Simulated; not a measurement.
# S4TiZr, a composed functional: a self-consistent calculation at fixed positions

Program: an electronic-structure code (development build), plane waves with its own PAW datasets. The cell is a known structure type with other elements put in, then strained and with its atoms displaced. It was generated, and needn't be a real material.

## Input

Lengths are in Å, energies in eV and positions fractional. Keys for the starting density, mixing and convergence are left out.

```yaml
crystal:
  lattice:
    - [5.89856, -0.000423, -9.5e-05]
    - [-0.000254, 3.54788, -4.9e-05]
    - [-9.6e-05, -8.4e-05, 5.993678]
  atoms:
    - { symbol: S, position: [0.247201, 0.996155, 0.305039] }
    - { symbol: S, position: [0.754861, 0.880442, 0.692173] }
    - { symbol: Ti, position: [0.007365, 0.918474, 0.038962], spin: 1.0 }
    - { symbol: S, position: [0.262219, 0.428818, 0.789145] }
    - { symbol: S, position: [0.679409, 0.399862, 0.118566] }
    - { symbol: Zr, position: [0.984901, 0.53134, 0.497587] }
kpoints:
  mp_grid: { grid: [2, 3, 2], shift: [0, 0, 0] }
magnetization:
  spin_polarized: true
scf:
  occupations: { method: fermi_dirac }
hamiltonian:
  pseudopotentials: { kind: paw }
  xc:
    exchange: hjs_pbesol
    correlation: pbesol
    exx: { coeff: 0.316, omega: 0.2 }
basis:
  ecutwfc: 420
```

## Result

The hybrid ran on the mesh above. Its free energy and density were then corrected to a 3×5×3 mesh, by adding the change that a PBEsol run showed between the two meshes.

- Free energy: -10207.9761 eV per cell, -1701.3294 eV per atom (its zero depends on the PAW datasets)
- Valence electrons: 48
- k-points at the start of the run: 8
- Spin: collinear, with every site's spin moment under 0.01 μB

Electrons near each atom are the smooth valence density's integral over a sphere (radii in Å: S 1.32, Ti 1.40, Zr 1.40). The spheres may overlap, only waves up to 11 Å⁻¹ are summed, and the values aren't ionic charges.

| Atom | Electrons |
|---|---|
| S 1 | 5.49 |
| S 2 | 5.53 |
| Ti 3 | 10.81 |
| S 4 | 5.29 |
| S 5 | 5.15 |
| Zr 6 | 10.23 |

Long-wave Fourier components of the smooth valence density, as its integral over the cell times exp(-iG·r), in electrons:

| h k l | d, Å | Re | Im |
|---|---|---|---|
| 0 0 1 | 5.994 | 1.64 | -1.14 |
| 1 0 0 | 5.899 | 17.4 | 0.03 |
| 1 0 -1 | 4.204 | 0.47 | 1.77 |
| 1 0 1 | 4.204 | -1.94 | -0.92 |
| 0 1 0 | 3.548 | 0.28 | 4.34 |
| 0 1 -1 | 3.053 | 8.92 | 3.16 |
| 0 1 1 | 3.053 | 7.40 | -3.01 |
| 1 -1 0 | 3.041 | 3.18 | -6.62 |
| 1 1 0 | 3.040 | 0.23 | 4.42 |
| 0 0 2 | 2.997 | 5.94 | -4.71 |
| 2 0 0 | 2.949 | 3.34 | -1.17 |
| 1 -1 1 | 2.712 | 2.11 | -1.31 |
| 1 -1 -1 | 2.712 | 17.1 | -4.20 |
| 1 1 -1 | 2.711 | 18.1 | 7.08 |

This state isn't known to be the ground state.
